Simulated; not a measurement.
# HgAu4SnRb2, PBE0: a self-consistent calculation at fixed positions

Program: an electronic-structure code (development build), plane waves with its own PAW datasets. The cell is a known structure type with other elements put in, at an estimated volume. It was generated, and needn't be a real material.

## Input

Lengths are in Å, energies in eV and positions fractional. Keys for the starting density, mixing and convergence are left out.

```yaml
crystal:
  lattice:
    - [-4.037165, 4.037165, 3.38641]
    - [4.037165, -4.037165, 3.38641]
    - [4.037165, 4.037165, -3.38641]
  atoms:
    - { symbol: Hg, position: [0.0, 0.0, 0.0] }
    - { symbol: Au, position: [0.4297, 0.4297, 0.3422] }
    - { symbol: Au, position: [0.5703, 0.9125, 0.0] }
    - { symbol: Au, position: [0.0875, 0.0875, 0.6578] }
    - { symbol: Au, position: [0.9125, 0.5703, 0.0] }
    - { symbol: Sn, position: [0.5, 0.5, 0.0] }
    - { symbol: Rb, position: [0.0, 0.5, 0.5] }
    - { symbol: Rb, position: [0.5, 0.0, 0.5] }
kpoints:
  mp_grid: { grid: [2, 2, 2], shift: [0, 0, 0] }
magnetization:
  spin_polarized: false
scf:
  occupations: { method: gaussian, width: 0.0818 }
hamiltonian:
  pseudopotentials: { kind: paw }
  xc: pbe0
basis:
  ecutwfc: 420
```

## Result

The hybrid ran on the mesh above. Its free energy and density were then corrected to a 4×4×3 mesh, by adding the change that a PBE run showed between the two meshes.

- Free energy: -78976.8946 eV per cell, -9872.1118 eV per atom (its zero depends on the PAW datasets)
- Valence electrons: 128
- k-points at the start of the run: 4
- Spin: not polarised

Electrons near each atom are the smooth valence density's integral over a sphere (radii in Å: Hg 1.40, Au 1.40, Sn 1.40, Rb 1.40). The spheres may overlap, only waves up to 11 Å⁻¹ are summed, and the values aren't ionic charges.

| Atom | Electrons |
|---|---|
| Hg 1 | 18.76 |
| Au 2 | 17.90 |
| Au 3 | 17.90 |
| Au 4 | 17.89 |
| Au 5 | 17.90 |
| Sn 6 | 12.44 |
| Rb 7 | 7.50 |
| Rb 8 | 7.50 |

Long-wave Fourier components of the smooth valence density, as its integral over the cell times exp(-iG·r), in electrons:

| h k l | d, Å | Re | Im |
|---|---|---|---|
| 0 0 1 | 5.709 | 30.2 | 0.00 |
| 1 -1 0 | 5.709 | 30.2 | 0.00 |
| 0 1 0 | 5.189 | 3.91 | 0.00 |
| 0 1 -1 | 5.189 | 3.92 | 0.00 |
| 1 0 0 | 5.189 | 3.91 | 0.00 |
| 1 0 -1 | 5.189 | 3.92 | 0.00 |
| 1 -1 1 | 4.037 | 4.73 | 0.00 |
| 1 -1 -1 | 4.037 | 4.73 | 0.00 |
| 1 1 -1 | 3.386 | -19.0 | 0.00 |
| 0 1 1 | 3.186 | 5.30 | 36.4 |
| 0 1 -2 | 3.186 | 5.30 | 36.3 |
| 1 0 1 | 3.186 | 5.30 | 36.4 |
| 1 0 -2 | 3.186 | 5.30 | 36.3 |
| 1 -2 0 | 3.186 | 5.30 | 36.4 |

This state isn't known to be the ground state.
